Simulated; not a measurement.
# Ru4Tb2Si4, PBE: a self-consistent calculation at fixed positions

Program: an electronic-structure code (development build), plane waves with its own PAW datasets. The cell matches entry 1537708 of the Crystallography Open Database, at 1.009 times its volume per atom.

## Input

Lengths are in Å, energies in eV and positions fractional. Keys for the starting density, mixing and convergence are left out.

```yaml
crystal:
  lattice:
    - [-4.14008356, 4.14008356, 9.54786712]
    - [2.07004178, -2.07004178, 4.77393356]
    - [2.07004178, 2.07004178, -4.77393356]
  atoms:
    - { symbol: Ru, position: [0.375, 0.25, 0.5], spin: 2.0 }
    - { symbol: Ru, position: [0.875, 0.25, 0.5], spin: -2.0 }
    - { symbol: Ru, position: [0.125, 0.75, 0.5], spin: 2.0 }
    - { symbol: Ru, position: [0.625, 0.75, 0.5], spin: -2.0 }
    - { symbol: Tb, position: [0.0, 0.0, 0.0], spin: 6.0 }
    - { symbol: Tb, position: [0.5, 0.0, 0.0], spin: -6.0 }
    - { symbol: Si, position: [0.1855, 0.371, 0.0], spin: 0.0 }
    - { symbol: Si, position: [0.6855, 0.371, 0.0], spin: 0.0 }
    - { symbol: Si, position: [0.3145, 0.629, 0.0], spin: 0.0 }
    - { symbol: Si, position: [0.8145, 0.629, 0.0], spin: 0.0 }
kpoints:
  mp_grid: { grid: [3, 5, 6], shift: [0.5, 0.0, 0.0] }
magnetization:
  spin_polarized: true
scf:
  occupations: { method: fermi_dirac }
hamiltonian:
  pseudopotentials: { kind: paw }
  xc: pbe
basis:
  ecutwfc: 420
```

## Result

- Free energy: -45954.3449 eV per cell, -4595.4345 eV per atom (its zero depends on the PAW datasets)
- Energy extrapolated to zero smearing: -45954.1017 eV per cell
- Valence electrons: 118
- k-points at the start of the run: 46
- Spin: collinear
- Total spin moment of the cell: about 0.0 μB

Electrons near each atom are the smooth valence density's integral over a sphere (radii in Å: Ru 1.40, Tb 1.40, Si 1.40). The spheres may overlap, only waves up to 11 Å⁻¹ are summed, and the values aren't ionic charges. The spin moments are the program's own, from other spheres that don't overlap.

| Atom | Electrons | Spin moment, μB |
|---|---|---|
| Ru 1 | 15.52 | 0.00 |
| Ru 2 | 15.52 | 0.00 |
| Ru 3 | 15.52 | 0.00 |
| Ru 4 | 15.52 | 0.00 |
| Tb 5 | 16.73 | 5.92 |
| Tb 6 | 16.73 | -5.92 |
| Si 7 | 4.04 | 0.00 |
| Si 8 | 4.04 | 0.00 |
| Si 9 | 4.04 | 0.00 |
| Si 10 | 4.04 | 0.00 |

Long-wave Fourier components of the smooth valence density, as its integral over the cell times exp(-iG·r), in electrons:

| h k l | d, Å | Re | Im |
|---|---|---|---|
| 2 1 -1 | 4.774 | -22.4 | 0.00 |
| 0 1 0 | 3.798 | 21.9 | 0.00 |
| 0 1 -1 | 3.798 | 21.9 | 0.00 |
| 2 0 0 | 3.798 | 21.9 | 0.00 |
| 2 0 -1 | 3.798 | 21.9 | 0.00 |
| 0 0 1 | 2.928 | -11.2 | 0.00 |
| 2 -1 0 | 2.928 | -11.2 | 0.00 |
| 2 2 -2 | 2.523 | 21.6 | 0.00 |
| 2 2 -1 | 2.523 | 21.6 | 0.00 |
| 4 1 -2 | 2.523 | 21.6 | 0.00 |
| 4 1 -1 | 2.523 | 21.6 | 0.00 |
| 0 2 -1 | 2.496 | 51.1 | 0.00 |
| 2 1 0 | 2.496 | 51.1 | 0.00 |
| 2 1 -2 | 2.496 | 51.1 | 0.00 |

This state isn't known to be the ground state. An open f shell has many self-consistent states, and a run often ends in a higher one.
